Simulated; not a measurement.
# CGa2TbNi2, PBE: a self-consistent calculation at fixed positions

Program: an electronic-structure code (development build), plane waves with its own PAW datasets. The cell is a known structure type with other elements put in, then strained and with its atoms displaced. It was generated, and needn't be a real material.

## Input

Lengths are in Å, energies in eV and positions fractional. Keys for the starting density, mixing and convergence are left out.

```yaml
crystal:
  lattice:
    - [-0.032225, 3.928581, -0.001097]
    - [3.868809, -0.032225, 0.019669]
    - [1.889326, 1.949794, -5.804874]
  atoms:
    - { symbol: C, position: [0.992596, 0.070075, 0.994297] }
    - { symbol: Ga, position: [0.104232, 0.157118, 0.697841] }
    - { symbol: Ga, position: [0.837176, 0.849581, 0.28534] }
    - { symbol: Tb, position: [0.51513, 0.467333, 0.990263] }
    - { symbol: Ni, position: [0.771722, 0.279571, 0.485137] }
    - { symbol: Ni, position: [0.24721, 0.742891, 0.525967] }
kpoints:
  mp_grid: { grid: [5, 5, 3], shift: [0.5, 0.0, 0.0] }
magnetization:
  spin_polarized: false
scf:
  occupations: { method: fermi_dirac }
  lower_state_search: "off"
hamiltonian:
  pseudopotentials: { kind: paw }
  xc: pbe
basis:
  ecutwfc: 420
```

## Result

- Free energy: -29434.1451 eV per cell, -4905.6909 eV per atom (its zero depends on the PAW datasets)
- Energy extrapolated to zero smearing: -29433.7127 eV per cell
- Valence electrons: 85
- k-points at the start of the run: 38
- Spin: not polarised

Electrons near each atom are the smooth valence density's integral over a sphere (radii in Å: C 1.06, Ga 1.40, Tb 1.40, Ni 1.38). The spheres may overlap, only waves up to 11 Å⁻¹ are summed, and the values aren't ionic charges.

| Atom | Electrons |
|---|---|
| C 1 | 4.13 |
| Ga 2 | 13.32 |
| Ga 3 | 13.07 |
| Tb 4 | 16.86 |
| Ni 5 | 17.99 |
| Ni 6 | 17.94 |

Long-wave Fourier components of the smooth valence density, as its integral over the cell times exp(-iG·r), in electrons:

| h k l | d, Å | Re | Im |
|---|---|---|---|
| 0 0 1 | 5.814 | -19.5 | 1.94 |
| 1 0 1 | 3.722 | 1.53 | 3.10 |
| 1 0 0 | 3.721 | 5.16 | 3.76 |
| 0 1 0 | 3.682 | -2.44 | -4.00 |
| 0 1 1 | 3.659 | 2.23 | -4.23 |
| 0 0 2 | 2.907 | 24.5 | -1.87 |
| 1 -1 0 | 2.779 | 3.14 | 1.04 |
| 1 0 2 | 2.760 | -29.2 | -4.20 |
| 1 0 -1 | 2.758 | -29.2 | -0.20 |
| 0 1 -1 | 2.752 | -18.8 | -1.64 |
| 1 1 1 | 2.734 | 3.96 | 9.06 |
| 0 1 2 | 2.724 | -20.2 | -6.15 |
| 1 -1 1 | 2.515 | 29.5 | -3.61 |
| 1 -1 -1 | 2.500 | 33.1 | -1.91 |

This state isn't known to be the ground state.
